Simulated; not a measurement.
# Au3Ga3Mg3, a composed functional: a self-consistent calculation at fixed positions

Program: an electronic-structure code (development build), plane waves with its own PAW datasets. The cell is a slab in vacuum. It was generated, and needn't be a real material.

## Input

Lengths are in Å, energies in eV and positions fractional. Keys for the starting density, mixing and convergence are left out.

```yaml
crystal:
  lattice:
    - [7.17748, 0.0, 0.0]
    - [-3.654113, 6.526377, 0.0]
    - [0.0, 0.0, 18.71744737]
  atoms:
    - { symbol: Au, position: [0.010705, 0.990106, 0.45706832] }
    - { symbol: Au, position: [0.321644, 0.646464, 0.53388236] }
    - { symbol: Au, position: [0.641809, 0.310461, 0.54587825] }
    - { symbol: Ga, position: [0.26977, 0.98951, 0.5379126] }
    - { symbol: Ga, position: [0.713289, 0.685913, 0.54522235] }
    - { symbol: Ga, position: [0.002144, 0.261172, 0.54252602] }
    - { symbol: Mg, position: [0.613554, 0.999091, 0.46462332] }
    - { symbol: Mg, position: [0.355123, 0.364698, 0.45412175] }
    - { symbol: Mg, position: [0.969426, 0.601041, 0.45982953] }
kpoints:
  mp_grid: { grid: [3, 3, 1], shift: [0.0, 0.0, 0.0] }
magnetization:
  spin_polarized: false
scf:
  occupations: { method: fermi_dirac }
  lower_state_search: "off"
hamiltonian:
  pseudopotentials: { kind: paw }
  xc: { exchange: { rpw86: 0.21, slater: 0.79 }, correlation: pbe }
efield:
  axis: 3
  dipole_correction: true
  amplitude: 0.03
basis:
  ecutwfc: 420
```

## Result

- Free energy: -55402.6641 eV per cell, -6155.8516 eV per atom (its zero depends on the PAW datasets)
- Energy extrapolated to zero smearing: -55402.6207 eV per cell
- Valence electrons: 126
- k-points at the start of the run: 5
- Spin: not polarised

Electrons near each atom are the smooth valence density's integral over a sphere (radii in Å: Au 1.40, Ga 1.40, Mg 1.40). The spheres may overlap, only waves up to 11 Å⁻¹ are summed, and the values aren't ionic charges.

| Atom | Electrons |
|---|---|
| Au 1 | 17.93 |
| Au 2 | 17.85 |
| Au 3 | 17.87 |
| Ga 4 | 12.02 |
| Ga 5 | 11.86 |
| Ga 6 | 11.86 |
| Mg 7 | 8.89 |
| Mg 8 | 8.92 |
| Mg 9 | 8.90 |

Long-wave Fourier components of the smooth valence density, as its integral over the cell times exp(-iG·r), in electrons:

| h k l | d, Å | Re | Im |
|---|---|---|---|
| 0 0 1 | 18.717 | -120 | 6.94 |
| 0 0 2 | 9.359 | 104 | -12.9 |
| 0 1 0 | 6.526 | 2.59 | -2.70 |
| 1 -1 0 | 6.316 | 5.68 | -3.81 |
| 1 0 0 | 6.263 | 3.05 | -3.10 |
| 0 0 3 | 6.239 | -80.3 | 17.2 |
| 0 1 1 | 6.162 | -1.33 | -3.47 |
| 0 1 -1 | 6.162 | -3.77 | 8.07 |
| 1 -1 1 | 5.984 | -4.73 | -2.07 |
| 1 -1 -1 | 5.984 | -5.55 | 8.86 |
| 1 0 1 | 5.939 | -4.35 | -2.98 |
| 1 0 -1 | 5.939 | -1.35 | 9.46 |
| 0 1 2 | 5.353 | 0.25 | 9.43 |
| 0 1 -2 | 5.353 | 4.62 | -11.8 |

This state isn't known to be the ground state.
